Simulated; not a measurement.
# In8Ni2La2, a composed functional: a self-consistent calculation at fixed positions

Program: an electronic-structure code (development build), plane waves with its own PAW datasets. The cell is a crystal's, with a point defect. It was generated, and needn't be a real material.

## Input

Lengths are in Å, energies in eV and positions fractional. Keys for the starting density, mixing and convergence are left out.

```yaml
crystal:
  lattice:
    - [4.476407, -0.008808, 0.019796]
    - [2.254804, -8.635955, -0.041905]
    - [-0.031893, -0.044282, -7.271831]
  atoms:
    - { symbol: In, position: [0.465443, 0.008462, 0.985843] }
    - { symbol: In, position: [0.578842, 0.99422, 0.517988] }
    - { symbol: In, position: [0.719463, 0.465467, 0.726894] }
    - { symbol: Ni, position: [0.130487, 0.5556, 0.200104] }
    - { symbol: In, position: [0.341297, 0.370023, 0.945777] }
    - { symbol: In, position: [0.683752, 0.629818, 0.468988] }
    - { symbol: In, position: [0.637755, 0.637678, 0.02322] }
    - { symbol: In, position: [0.21243, 0.377078, 0.588225] }
    - { symbol: La, position: [0.084264, 0.799824, 0.74266] }
    - { symbol: La, position: [0.903186, 0.229147, 0.220993] }
    - { symbol: Ni, position: [0.953648, 0.164409, 0.814075] }
    - { symbol: In, position: [0.121478, 0.854624, 0.225757] }
kpoints:
  mp_grid: { grid: [4, 2, 3], shift: [0.5, 0.0, 0.0] }
magnetization:
  spin_polarized: false
scf:
  occupations: { method: fermi_dirac }
  lower_state_search: "off"
hamiltonian:
  pseudopotentials: { kind: paw }
  xc: { exchange: r2scan, correlation: pbe }
basis:
  ecutwfc: 500
```

## Result

- Free energy: -69108.7014 eV per cell, -5759.0584 eV per atom (its zero depends on the PAW datasets)
- Energy extrapolated to zero smearing: -69108.6163 eV per cell
- Valence electrons: 162
- k-points at the start of the run: 12
- Spin: not polarised

Electrons near each atom are the smooth valence density's integral over a sphere (radii in Å: In 1.40, Ni 1.38, La 1.40). The spheres may overlap, only waves up to 11 Å⁻¹ are summed, and the values aren't ionic charges.

| Atom | Electrons |
|---|---|
| In 1 | 11.51 |
| In 2 | 11.40 |
| In 3 | 12.12 |
| Ni 4 | 17.57 |
| In 5 | 11.73 |
| In 6 | 11.66 |
| In 7 | 11.63 |
| In 8 | 11.74 |
| La 9 | 8.25 |
| La 10 | 8.19 |
| Ni 11 | 17.40 |
| In 12 | 11.47 |

Long-wave Fourier components of the smooth valence density, as its integral over the cell times exp(-iG·r), in electrons:

| h k l | d, Å | Re | Im |
|---|---|---|---|
| 0 1 0 | 8.631 | -16.4 | -1.86 |
| 0 0 1 | 7.271 | 14.5 | 8.01 |
| 0 1 1 | 5.594 | 24.5 | -0.42 |
| 0 1 -1 | 5.528 | -22.3 | -10.6 |
| 1 1 0 | 4.337 | -6.32 | -5.31 |
| 1 0 0 | 4.329 | 10.3 | -2.52 |
| 0 2 0 | 4.316 | 16.5 | -8.48 |
| 1 0 -1 | 3.739 | 15.3 | -5.29 |
| 1 1 -1 | 3.734 | -6.34 | -6.65 |
| 0 2 1 | 3.731 | -10.6 | -13.0 |
| 1 1 1 | 3.716 | 25.2 | 4.34 |
| 1 0 1 | 3.701 | -12.9 | -15.3 |
| 0 2 -1 | 3.692 | 4.30 | -4.08 |
| 0 0 2 | 3.636 | -4.63 | -7.52 |

This state isn't known to be the ground state.
